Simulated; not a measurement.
# Co3SmB2, r2SCAN +U: a self-consistent calculation at fixed positions

Program: an electronic-structure code (development build), plane waves with its own PAW datasets. The cell matches entry 1540132 of the Crystallography Open Database, at 1.048 times its volume per atom.

## Input

Lengths are in Å, energies in eV and positions fractional. Keys for the starting density, mixing and convergence are left out.

```yaml
crystal:
  lattice:
    - [5.19040939, 0.0, 0.0]
    - [-2.5952047, 4.49502658, 0.0]
    - [0.0, 0.0, 3.0421284]
  atoms:
    - { symbol: Co, position: [0.5, 0.0, 0.5], spin: 3.0 }
    - { symbol: Co, position: [0.5, 0.5, 0.5], spin: -3.0 }
    - { symbol: Co, position: [0.0, 0.5, 0.5], spin: 3.0 }
    - { symbol: Sm, position: [0.0, 0.0, 0.0], spin: -5.0 }
    - { symbol: B, position: [0.3333, 0.6667, 0.0], spin: 0.0 }
    - { symbol: B, position: [0.6666, 0.3333, 0.0], spin: 0.0 }
kpoints:
  mp_grid: { grid: [4, 4, 6], shift: [0.0, 0.0, 0.0] }
magnetization:
  spin_polarized: true
scf:
  occupations: { method: fermi_dirac }
hamiltonian:
  pseudopotentials: { kind: paw }
  xc: r2scan
  hubbard:
    projectors: all-electron-ortho-atomic
    sites:
      - { species: Co, l: d, u: 5.48, j: 0.54 }
      - { species: Sm, l: f, u: 6.69, j: 0.81 }
basis:
  ecutwfc: 500
```

## Result

- Free energy: -23959.6676 eV per cell, -3993.2779 eV per atom (its zero depends on the PAW datasets)
- Energy extrapolated to zero smearing: -23959.6398 eV per cell
- Valence electrons: 73
- k-points at the start of the run: 52 (the crystal's symmetry wasn't imposed)
- Spin: collinear
- Total spin moment of the cell: about -4.1 μB

Electrons near each atom are the smooth valence density's integral over a sphere (radii in Å: Co 1.39, Sm 1.40, B 1.15). The spheres may overlap, only waves up to 11 Å⁻¹ are summed, and the values aren't ionic charges. The spin moments are the program's own, from other spheres that don't overlap.

| Atom | Electrons | Spin moment, μB |
|---|---|---|
| Co 1 | 17.08 | 1.70 |
| Co 2 | 17.07 | -1.75 |
| Co 3 | 17.07 | 1.69 |
| Sm 4 | 13.81 | -5.30 |
| B 5 | 2.89 | -0.02 |
| B 6 | 2.89 | -0.02 |

Long-wave Fourier components of the smooth valence density, as its integral over the cell times exp(-iG·r), in electrons:

| h k l | d, Å | Re | Im |
|---|---|---|---|
| 0 1 0 | 4.495 | -5.12 | 0.00 |
| 1 -1 0 | 4.495 | -5.11 | 0.00 |
| 1 0 0 | 4.495 | -5.12 | 0.00 |
| 0 0 1 | 3.042 | -26.4 | 0.00 |
| 1 -2 0 | 2.595 | -2.27 | 0.00 |
| 1 1 0 | 2.595 | -2.30 | 0.00 |
| 2 -1 0 | 2.595 | -2.27 | 0.00 |
| 0 1 1 | 2.519 | 17.4 | 0.00 |
| 0 1 -1 | 2.519 | 17.4 | 0.00 |
| 1 -1 1 | 2.519 | 17.4 | 0.00 |
| 1 -1 -1 | 2.519 | 17.4 | 0.00 |
| 1 0 1 | 2.519 | 17.4 | 0.00 |
| 1 0 -1 | 2.519 | 17.4 | 0.00 |
| 0 2 0 | 2.248 | 36.9 | 0.00 |

This state isn't known to be the ground state. An open f shell has many self-consistent states, and a run often ends in a higher one.
